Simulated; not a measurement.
# S2KPdNi, a composed functional: a self-consistent calculation at fixed positions

Program: an electronic-structure code (development build), plane waves with its own PAW datasets. The cell is a crystal's, with a point defect. It was generated, and needn't be a real material.

## Input

Lengths are in Å, energies in eV and positions fractional. Keys for the starting density, mixing and convergence are left out.

```yaml
crystal:
  lattice:
    - [0.021887, 3.811668, 0.002708]
    - [3.827184, 0.021887, -0.045528]
    - [2.00157, 1.912195, -6.41776]
  atoms:
    - { symbol: S, position: [0.369489, 0.373984, 0.272177] }
    - { symbol: S, position: [0.613299, 0.686699, 0.718809] }
    - { symbol: K, position: [0.079156, 0.95368, 0.995665] }
    - { symbol: Pd, position: [0.733872, 0.23661, 0.505176] }
    - { symbol: Ni, position: [0.219305, 0.739654, 0.493264] }
kpoints:
  mp_grid: { grid: [5, 5, 3], shift: [0.0, 0.5, 0.0] }
magnetization:
  spin_polarized: false
scf:
  occupations: { method: fermi_dirac }
  lower_state_search: "off"
hamiltonian:
  pseudopotentials: { kind: paw }
  xc: { exchange: r2scan, correlation: pbe }
basis:
  ecutwfc: 500
```

## Result

- Free energy: -16186.5639 eV per cell, -3237.3128 eV per atom (its zero depends on the PAW datasets)
- Energy extrapolated to zero smearing: -16186.4648 eV per cell
- Valence electrons: 57
- k-points at the start of the run: 38
- Spin: not polarised

Electrons near each atom are the smooth valence density's integral over a sphere (radii in Å: S 1.32, K 1.40, Pd 1.40, Ni 1.38). The spheres may overlap, only waves up to 11 Å⁻¹ are summed, and the values aren't ionic charges.

| Atom | Electrons |
|---|---|
| S 1 | 5.47 |
| S 2 | 5.60 |
| K 3 | 7.89 |
| Pd 4 | 17.64 |
| Ni 5 | 17.65 |

Long-wave Fourier components of the smooth valence density, as its integral over the cell times exp(-iG·r), in electrons:

| h k l | d, Å | Re | Im |
|---|---|---|---|
| 0 0 1 | 6.395 | -27.0 | -0.03 |
| 0 1 1 | 3.690 | 1.45 | 1.30 |
| 1 0 0 | 3.654 | 1.65 | -4.39 |
| 1 0 1 | 3.651 | -1.19 | -1.90 |
| 0 1 0 | 3.642 | 2.00 | 3.92 |
| 0 0 2 | 3.197 | 25.9 | 0.35 |
| 0 1 2 | 2.882 | 6.56 | 3.06 |
| 1 0 -1 | 2.844 | 7.38 | -0.25 |
| 1 0 2 | 2.839 | 11.8 | -3.18 |
| 0 1 -1 | 2.814 | 7.65 | -1.87 |
| 1 1 1 | 2.716 | -14.1 | -6.77 |
| 1 -1 0 | 2.685 | -16.1 | -4.00 |
| 1 1 2 | 2.514 | 25.1 | 4.78 |
| 1 -1 -1 | 2.492 | 25.1 | -1.44 |

This state isn't known to be the ground state.
